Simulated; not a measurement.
# Cs2Nd2N2Se6, r2SCAN: a self-consistent calculation at fixed positions

Program: an electronic-structure code (development build), plane waves with its own PAW datasets. The cell is a known structure type with other elements put in, then strained and with its atoms displaced. It was generated, and needn't be a real material.

## Input

Lengths are in Å, energies in eV and positions fractional. Keys for the starting density, mixing and convergence are left out.

```yaml
crystal:
  lattice:
    - [4.302817, 0.035239, -0.090863]
    - [2.086872, -8.121448, -0.050089]
    - [0.237789, -0.006655, -11.304322]
  atoms:
    - { symbol: Cs, position: [0.764398, 0.509639, 0.251156] }
    - { symbol: Cs, position: [0.223184, 0.503833, 0.758731] }
    - { symbol: Nd, position: [0.999958, 0.988421, 0.515685] }
    - { symbol: Nd, position: [0.042743, 0.006526, 0.99473] }
    - { symbol: "N", position: [0.428272, 0.094883, 0.27017] }
    - { symbol: "N", position: [0.534131, 0.917265, 0.756778] }
    - { symbol: Se, position: [0.37, 0.256505, 0.46112] }
    - { symbol: Se, position: [0.607001, 0.761555, 0.942256] }
    - { symbol: Se, position: [0.612057, 0.76083, 0.560492] }
    - { symbol: Se, position: [0.373354, 0.246449, 0.050589] }
    - { symbol: Se, position: [0.055235, 0.885305, 0.244719] }
    - { symbol: Se, position: [0.94968, 0.131706, 0.739421] }
kpoints:
  mp_grid: { grid: [4, 3, 2], shift: [0.5, 0.0, 0.0] }
magnetization:
  spin_polarized: false
scf:
  occupations: { method: fermi_dirac }
  lower_state_search: standard
hamiltonian:
  pseudopotentials: { kind: paw }
  xc: r2scan
basis:
  ecutwfc: 500
```

## Result

- Free energy: -59699.8119 eV per cell, -4974.9843 eV per atom (its zero depends on the PAW datasets)
- Energy extrapolated to zero smearing: -59699.4119 eV per cell
- Valence electrons: 152
- k-points at the start of the run: 12
- Spin: not polarised

Electrons near each atom are the smooth valence density's integral over a sphere (radii in Å: Cs 1.40, Nd 1.40, N 1.02, Se 1.40). The spheres may overlap, only waves up to 11 Å⁻¹ are summed, and the values aren't ionic charges.

| Atom | Electrons |
|---|---|
| Cs 1 | 6.67 |
| Cs 2 | 6.69 |
| Nd 3 | 11.41 |
| Nd 4 | 11.40 |
| N 5 | 4.14 |
| N 6 | 4.19 |
| Se 7 | 14.84 |
| Se 8 | 14.93 |
| Se 9 | 14.96 |
| Se 10 | 14.92 |
| Se 11 | 14.80 |
| Se 12 | 14.88 |

Long-wave Fourier components of the smooth valence density, as its integral over the cell times exp(-iG·r), in electrons:

| h k l | d, Å | Re | Im |
|---|---|---|---|
| 0 0 1 | 11.297 | -0.69 | 4.37 |
| 0 1 0 | 8.138 | 41.0 | -0.57 |
| 0 1 1 | 6.609 | -2.95 | 1.92 |
| 0 1 -1 | 6.598 | 3.15 | -0.88 |
| 0 0 2 | 5.648 | 16.8 | -4.12 |
| 0 1 2 | 4.644 | 3.36 | -5.04 |
| 0 1 -2 | 4.637 | 6.39 | 1.13 |
| 1 0 0 | 4.174 | -2.15 | -5.87 |
| 1 1 0 | 4.141 | -4.82 | -5.00 |
| 0 2 0 | 4.069 | -20.1 | 3.50 |
| 1 0 1 | 3.968 | -13.1 | -3.63 |
| 1 1 1 | 3.940 | 14.6 | -4.08 |
| 1 0 -1 | 3.865 | 11.8 | -1.70 |
| 1 1 -1 | 3.837 | -15.4 | -2.46 |

This state isn't known to be the ground state.
